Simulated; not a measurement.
# Se8Ho4Sn2K2, PBE: a self-consistent calculation at fixed positions

Program: an electronic-structure code (development build), plane waves with its own PAW datasets. The cell is a known structure type with other elements put in, then strained and with its atoms displaced. It was generated, and needn't be a real material.

## Input

Lengths are in Å, energies in eV and positions fractional. Keys for the starting density, mixing and convergence are left out.

```yaml
crystal:
  lattice:
    - [4.108882, -0.027968, 0.03883]
    - [2.101723, -6.84666, 0.028748]
    - [-0.135136, 0.019213, -14.475722]
  atoms:
    - { symbol: Se, position: [0.43442, 0.129399, 0.746544] }
    - { symbol: Se, position: [0.588518, 0.884169, 0.251183] }
    - { symbol: Se, position: [0.003182, 0.998086, 0.005382] }
    - { symbol: Se, position: [0.015386, 0.000422, 0.505664] }
    - { symbol: Se, position: [0.737735, 0.53229, 0.879619] }
    - { symbol: Se, position: [0.262114, 0.466662, 0.38856] }
    - { symbol: Se, position: [0.267268, 0.450011, 0.11252] }
    - { symbol: Se, position: [0.73775, 0.527673, 0.606821] }
    - { symbol: Ho, position: [0.656359, 0.724749, 0.06258] }
    - { symbol: Ho, position: [0.357531, 0.264442, 0.564871] }
    - { symbol: Ho, position: [0.353856, 0.264177, 0.93593] }
    - { symbol: Ho, position: [0.643497, 0.741074, 0.438192] }
    - { symbol: Sn, position: [0.819934, 0.322216, 0.7509] }
    - { symbol: Sn, position: [0.160345, 0.681011, 0.249622] }
    - { symbol: K, position: [0.102886, 0.776746, 0.75157] }
    - { symbol: K, position: [0.891705, 0.222923, 0.250693] }
kpoints:
  mp_grid: { grid: [5, 3, 2], shift: [0.0, 0.5, 0.5] }
magnetization:
  spin_polarized: false
scf:
  occupations: { method: fermi_dirac }
  lower_state_search: "off"
hamiltonian:
  pseudopotentials: { kind: paw }
  xc: pbe
basis:
  ecutwfc: 420
```

## Result

- Free energy: -104161.1402 eV per cell, -6510.0713 eV per atom (its zero depends on the PAW datasets)
- Energy extrapolated to zero smearing: -104159.7598 eV per cell
- Valence electrons: 258
- k-points at the start of the run: 15
- Spin: not polarised

Electrons near each atom are the smooth valence density's integral over a sphere (radii in Å: Se 1.40, Ho 1.40, Sn 1.40, K 1.40). The spheres may overlap, only waves up to 11 Å⁻¹ are summed, and the values aren't ionic charges.

| Atom | Electrons |
|---|---|
| Se 1 | 15.36 |
| Se 2 | 15.33 |
| Se 3 | 15.08 |
| Se 4 | 15.12 |
| Se 5 | 15.29 |
| Se 6 | 15.20 |
| Se 7 | 15.20 |
| Se 8 | 15.22 |
| Ho 9 | 18.99 |
| Ho 10 | 19.06 |
| Ho 11 | 19.01 |
| Ho 12 | 19.01 |
| Sn 13 | 12.69 |
| Sn 14 | 12.60 |
| K 15 | 7.88 |
| K 16 | 7.89 |

Long-wave Fourier components of the smooth valence density, as its integral over the cell times exp(-iG·r), in electrons:

| h k l | d, Å | Re | Im |
|---|---|---|---|
| 0 0 1 | 14.474 | -1.25 | 0.77 |
| 0 0 2 | 7.237 | 22.1 | -2.17 |
| 0 1 0 | 6.832 | -22.0 | -2.89 |
| 0 1 -1 | 6.184 | -47.7 | 0.62 |
| 0 1 1 | 6.173 | 46.1 | -2.15 |
| 0 1 -2 | 4.974 | 4.56 | 2.49 |
| 0 1 2 | 4.962 | -0.33 | -0.41 |
| 0 0 3 | 4.825 | -2.33 | 0.05 |
| 1 1 0 | 3.949 | -31.7 | 2.41 |
| 0 1 -3 | 3.946 | -23.1 | -2.60 |
| 0 1 3 | 3.936 | 28.9 | 0.82 |
| 1 0 0 | 3.919 | -20.0 | 1.53 |
| 1 1 -1 | 3.828 | -16.8 | -0.99 |
| 1 0 -1 | 3.800 | 12.3 | 2.87 |

This state isn't known to be the ground state.
